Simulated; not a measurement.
# Sr2H2I2, a composed functional: a self-consistent calculation at fixed positions

Program: an electronic-structure code (development build), plane waves with its own PAW datasets. The cell is a known structure type with other elements put in, at an estimated volume, with no exact symmetry. It was generated, and needn't be a real material.

## Input

Lengths are in Å, energies in eV and positions fractional. Keys for the starting density, mixing and convergence are left out.

```yaml
crystal:
  lattice:
    - [4.33768311, -0.0417517, -0.01069373]
    - [-0.0417517, 4.36909409, -0.01787228]
    - [-0.0206725, -0.03455128, 8.45861377]
  atoms:
    - { symbol: Sr, position: [0.99749, 0.51974, 0.189768] }
    - { symbol: Sr, position: [0.473326, 0.016227, 0.79421] }
    - { symbol: H, position: [0.056808, 0.028021, 0.966491] }
    - { symbol: H, position: [0.499286, 0.485342, 0.996325] }
    - { symbol: I, position: [0.981959, 0.439471, 0.696787] }
    - { symbol: I, position: [0.504101, 0.952291, 0.282435] }
kpoints:
  mp_grid: { grid: [4, 4, 2], shift: [0.0, 0.0, 0.5] }
magnetization:
  spin_polarized: false
scf:
  occupations: { method: gaussian, width: 0.1108 }
  lower_state_search: "off"
hamiltonian:
  pseudopotentials: { kind: paw }
  xc: { exchange: r2scan, correlation: pbe }
basis:
  ecutwfc: 500
```

## Result

- Free energy: -22203.3833 eV per cell, -3700.5639 eV per atom (its zero depends on the PAW datasets)
- Energy extrapolated to zero smearing: -22203.3833 eV per cell
- Valence electrons: 56
- k-points at the start of the run: 16
- Spin: not polarised

Electrons near each atom are the smooth valence density's integral over a sphere (radii in Å: Sr 1.40, H 0.66, I 1.40). The spheres may overlap, only waves up to 11 Å⁻¹ are summed, and the values aren't ionic charges.

| Atom | Electrons |
|---|---|
| Sr 1 | 8.01 |
| Sr 2 | 8.04 |
| H 3 | 0.63 |
| H 4 | 0.62 |
| I 5 | 15.24 |
| I 6 | 15.24 |

Long-wave Fourier components of the smooth valence density, as its integral over the cell times exp(-iG·r), in electrons:

| h k l | d, Å | Re | Im |
|---|---|---|---|
| 0 0 1 | 8.458 | -0.63 | 0.01 |
| 0 1 0 | 4.368 | 0.37 | -1.12 |
| 1 0 0 | 4.337 | -0.06 | 0.48 |
| 0 0 2 | 4.229 | -29.9 | -3.43 |
| 0 1 -1 | 3.894 | -8.43 | 11.6 |
| 0 1 1 | 3.868 | 9.99 | -10.3 |
| 1 0 -1 | 3.867 | -1.13 | -13.7 |
| 1 0 1 | 3.851 | -0.90 | 11.4 |
| 1 -1 0 | 3.108 | -27.6 | 3.92 |
| 0 1 -2 | 3.051 | 0.70 | -15.9 |
| 1 1 0 | 3.049 | -26.7 | -7.79 |
| 1 0 -2 | 3.035 | 0.65 | 15.0 |
| 0 1 2 | 3.026 | -5.08 | 15.7 |
| 1 0 2 | 3.020 | 3.04 | -16.5 |

This state isn't known to be the ground state.
